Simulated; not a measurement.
# Ni2N2, PBE +U: a self-consistent calculation at fixed positions

Program: an electronic-structure code (development build), plane waves with its own PAW datasets. The cell is a known structure type with other elements put in, at an estimated volume. It was generated, and needn't be a real material.

## Input

Lengths are in Å, energies in eV and positions fractional. Keys for the starting density, mixing and convergence are left out.

```yaml
crystal:
  lattice:
    - [2.22325372, 2.22325372, 0.0]
    - [-2.22325372, 2.22325372, 0.0]
    - [0.0, 0.0, 4.44650745]
  atoms:
    - { symbol: Ni, position: [0.0, 0.0, 0.0], spin: 2.0 }
    - { symbol: Ni, position: [0.5, 0.5, 0.5], spin: -2.0 }
    - { symbol: "N", position: [0.5, 0.0, 0.25] }
    - { symbol: "N", position: [0.0, 0.5, 0.75] }
kpoints:
  mp_grid: { grid: [6, 6, 4], shift: [0.0, 0.0, 0.5] }
magnetization:
  spin_polarized: true
scf:
  occupations: { method: fermi_dirac, width: 0.0164 }
hamiltonian:
  pseudopotentials: { kind: paw }
  xc: pbe
  hubbard:
    sites: [{ species: Ni, l: d, u_eff: 4.81 }]
    projectors: all-electron-ortho-atomic
basis:
  ecutwfc: 420
```

## Result

- Free energy: -12439.9837 eV per cell, -3109.9959 eV per atom (its zero depends on the PAW datasets)
- Energy extrapolated to zero smearing: -12439.9831 eV per cell
- Valence electrons: 46
- k-points at the start of the run: 72 (the crystal's symmetry wasn't imposed)
- Spin: collinear
- Total spin moment of the cell: about 0.0 μB

Electrons near each atom are the smooth valence density's integral over a sphere (radii in Å: Ni 1.38, N 1.02). The spheres may overlap, only waves up to 11 Å⁻¹ are summed, and the values aren't ionic charges. The spin moments are the program's own, from other spheres that don't overlap.

| Atom | Electrons | Spin moment, μB |
|---|---|---|
| Ni 1 | 18.29 | 1.24 |
| Ni 2 | 18.29 | -1.25 |
| N 3 | 4.82 | 0.00 |
| N 4 | 4.82 | 0.00 |

Long-wave Fourier components of the smooth valence density, as its integral over the cell times exp(-iG·r), in electrons:

| h k l | d, Å | Re | Im |
|---|---|---|---|
| 0 1 1 | 2.567 | 24.8 | -5.87 |
| 0 1 -1 | 2.567 | 24.8 | 5.81 |
| 1 0 1 | 2.567 | 24.8 | 5.81 |
| 1 0 -1 | 2.567 | 24.8 | -5.87 |
| 0 0 2 | 2.223 | 17.9 | 0.00 |
| 1 1 0 | 2.223 | 17.9 | -0.04 |
| 1 -1 0 | 2.223 | 17.9 | 0.00 |
| 1 1 2 | 1.572 | 18.8 | 0.01 |
| 1 1 -2 | 1.572 | 18.8 | 0.01 |
| 1 -1 2 | 1.572 | 18.9 | 0.00 |
| 1 -1 -2 | 1.572 | 18.9 | 0.00 |
| 0 2 0 | 1.572 | 18.9 | 0.01 |
| 2 0 0 | 1.572 | 18.9 | 0.01 |
| 0 1 3 | 1.341 | 13.4 | 1.37 |

A later search on this cell and these settings reached a state 8.6 meV per atom lower, so the state above isn't the ground state.
